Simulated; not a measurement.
# Ga4Eu2, r2SCAN: a self-consistent calculation at fixed positions

Program: an electronic-structure code (development build), plane waves with its own PAW datasets. The cell matches entry 1524859 of the Crystallography Open Database, at 0.996 times its volume per atom.

## Input

Lengths are in Å, energies in eV and positions fractional. Keys for the starting density, mixing and convergence are left out.

```yaml
crystal:
  lattice:
    - [-2.31566469, 3.80234439, 3.80534072]
    - [2.31566469, -3.80234439, 3.80534072]
    - [2.31566469, 3.80234439, -3.80534072]
  atoms:
    - { symbol: Ga, position: [0.212, 0.157, 0.055] }
    - { symbol: Ga, position: [0.602, 0.157, 0.445] }
    - { symbol: Ga, position: [0.788, 0.843, 0.945] }
    - { symbol: Ga, position: [0.398, 0.843, 0.555] }
    - { symbol: Eu, position: [0.798, 0.548, 0.25] }
    - { symbol: Eu, position: [0.202, 0.452, 0.75] }
kpoints:
  mp_grid: { grid: [4, 5, 5], shift: [0.5, 0.0, 0.5] }
magnetization:
  spin_polarized: true
scf:
  occupations: { method: gaussian, width: 0.2699 }
hamiltonian:
  pseudopotentials: { kind: paw }
  xc: r2scan
basis:
  ecutwfc: 500
```

## Result

- Free energy: -32725.2717 eV per cell, -5454.2120 eV per atom (its zero depends on the PAW datasets)
- Energy extrapolated to zero smearing: -32725.2048 eV per cell
- Valence electrons: 86
- k-points at the start of the run: 50
- Spin: collinear
- Total spin moment of the cell: about 14.3 μB

Electrons near each atom are the smooth valence density's integral over a sphere (radii in Å: Ga 1.40, Eu 1.40). The spheres may overlap, only waves up to 11 Å⁻¹ are summed, and the values aren't ionic charges. The spin moments are the program's own, from other spheres that don't overlap.

| Atom | Electrons | Spin moment, μB |
|---|---|---|
| Ga 1 | 12.09 | -0.02 |
| Ga 2 | 12.09 | -0.02 |
| Ga 3 | 12.09 | -0.02 |
| Ga 4 | 12.09 | -0.02 |
| Eu 5 | 14.84 | 6.83 |
| Eu 6 | 14.84 | 6.83 |

Long-wave Fourier components of the smooth valence density, as its integral over the cell times exp(-iG·r), in electrons:

| h k l | d, Å | Re | Im |
|---|---|---|---|
| 0 1 -1 | 5.379 | 4.74 | 0.00 |
| 1 0 0 | 5.379 | -4.74 | 0.00 |
| 0 1 0 | 3.956 | 0.27 | 0.00 |
| 1 0 -1 | 3.956 | 0.27 | 0.00 |
| 1 1 -1 | 3.805 | 3.16 | 0.00 |
| 1 -1 1 | 3.802 | 8.31 | 0.00 |
| 2 0 -1 | 2.742 | -20.9 | 0.00 |
| 0 2 -1 | 2.742 | 20.9 | 0.00 |
| 1 1 0 | 2.742 | -20.9 | 0.00 |
| 1 1 -2 | 2.742 | 20.9 | 0.00 |
| 0 1 -2 | 2.741 | 31.7 | 0.00 |
| 1 0 1 | 2.741 | 31.7 | 0.00 |
| 1 -2 1 | 2.741 | 31.7 | 0.00 |
| 2 -1 0 | 2.741 | 31.7 | 0.00 |

This state isn't known to be the ground state.
